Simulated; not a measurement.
# POCBr2H2, r2SCAN: a self-consistent calculation at fixed positions

Program: an electronic-structure code (development build), plane waves with its own PAW datasets. The system is an isolated atom, molecule or cluster in a periodic box.

## Input

Lengths are in Å, energies in eV and positions fractional. Keys for the starting density, mixing and convergence are left out.

```yaml
crystal:
  lattice:
    - [10.599363, 0.0, 0.0]
    - [0.0, 10.393398, 0.0]
    - [0.0, 0.0, 11.873576]
  atoms:
    - { symbol: P, position: [0.357871099, 0.592750444, 0.548398275], spin: 1.0 }
    - { symbol: O, position: [0.450388158, 0.585733478, 0.435472781], spin: 0.0 }
    - { symbol: C, position: [0.556105285, 0.500364965, 0.439482194], spin: 0.0 }
    - { symbol: Br, position: [0.497770015, 0.622458361, 0.68376887], spin: 0.0 }
    - { symbol: H, position: [0.642128901, 0.555204713, 0.41996472], spin: 0.0 }
    - { symbol: Br, position: [0.540740315, 0.377541639, 0.31623113], spin: 0.0 }
    - { symbol: H, position: [0.565700066, 0.449588058, 0.514804353], spin: 0.0 }
kpoints:
  mp_grid: { grid: [1, 1, 1], shift: [0.0, 0.0, 0.0] }
magnetization:
  spin_polarized: true
scf:
  occupations: { method: gaussian, width: 0.0299 }
hamiltonian:
  pseudopotentials: { kind: paw }
  xc: r2scan
basis:
  ecutwfc: 500
```

## Result

- Free energy: -7195.9123 eV per cell, -1027.9875 eV per atom (its zero depends on the PAW datasets)
- Energy extrapolated to zero smearing: -7195.9123 eV per cell
- Valence electrons: 31
- k-points at the start of the run: 1
- Spin: collinear
- Total spin moment of the cell: about 1.0 μB

Electrons near each atom are the smooth valence density's integral over a sphere (radii in Å: P 1.39, O 0.95, C 1.06, Br 1.40, H 0.66). The spheres may overlap, only waves up to 11 Å⁻¹ are summed, and the values aren't ionic charges. The spin moments are the program's own, from other spheres that don't overlap.

| Atom | Electrons | Spin moment, μB |
|---|---|---|
| P 1 | 5.03 | 0.16 |
| O 2 | 5.92 | 0.05 |
| C 3 | 4.57 | 0.00 |
| Br 4 | 6.15 | 0.05 |
| H 5 | 0.87 | 0.00 |
| Br 6 | 6.19 | 0.00 |
| H 7 | 0.95 | 0.00 |

Long-wave Fourier components of the smooth valence density, as its integral over the cell times exp(-iG·r), in electrons:

| h k l | d, Å | Re | Im |
|---|---|---|---|
| 0 0 1 | 11.874 | -20.5 | -2.80 |
| 1 0 0 | 10.599 | -26.3 | -1.41 |
| 0 1 0 | 10.393 | -23.7 | 5.50 |
| 1 0 1 | 7.907 | 19.5 | 4.74 |
| 1 0 -1 | 7.907 | 14.4 | -0.66 |
| 0 1 1 | 7.821 | 9.13 | -2.26 |
| 0 1 -1 | 7.821 | 23.5 | -7.51 |
| 1 1 0 | 7.421 | 23.8 | -3.37 |
| 1 -1 0 | 7.421 | 16.4 | 5.25 |
| 1 1 1 | 6.293 | -11.8 | -0.76 |
| 1 1 -1 | 6.293 | -20.7 | 5.51 |
| 1 -1 1 | 6.293 | -19.1 | -6.97 |
| 1 -1 -1 | 6.293 | -2.59 | -3.23 |
| 0 0 2 | 5.937 | 3.03 | 4.84 |

This state isn't known to be the ground state.
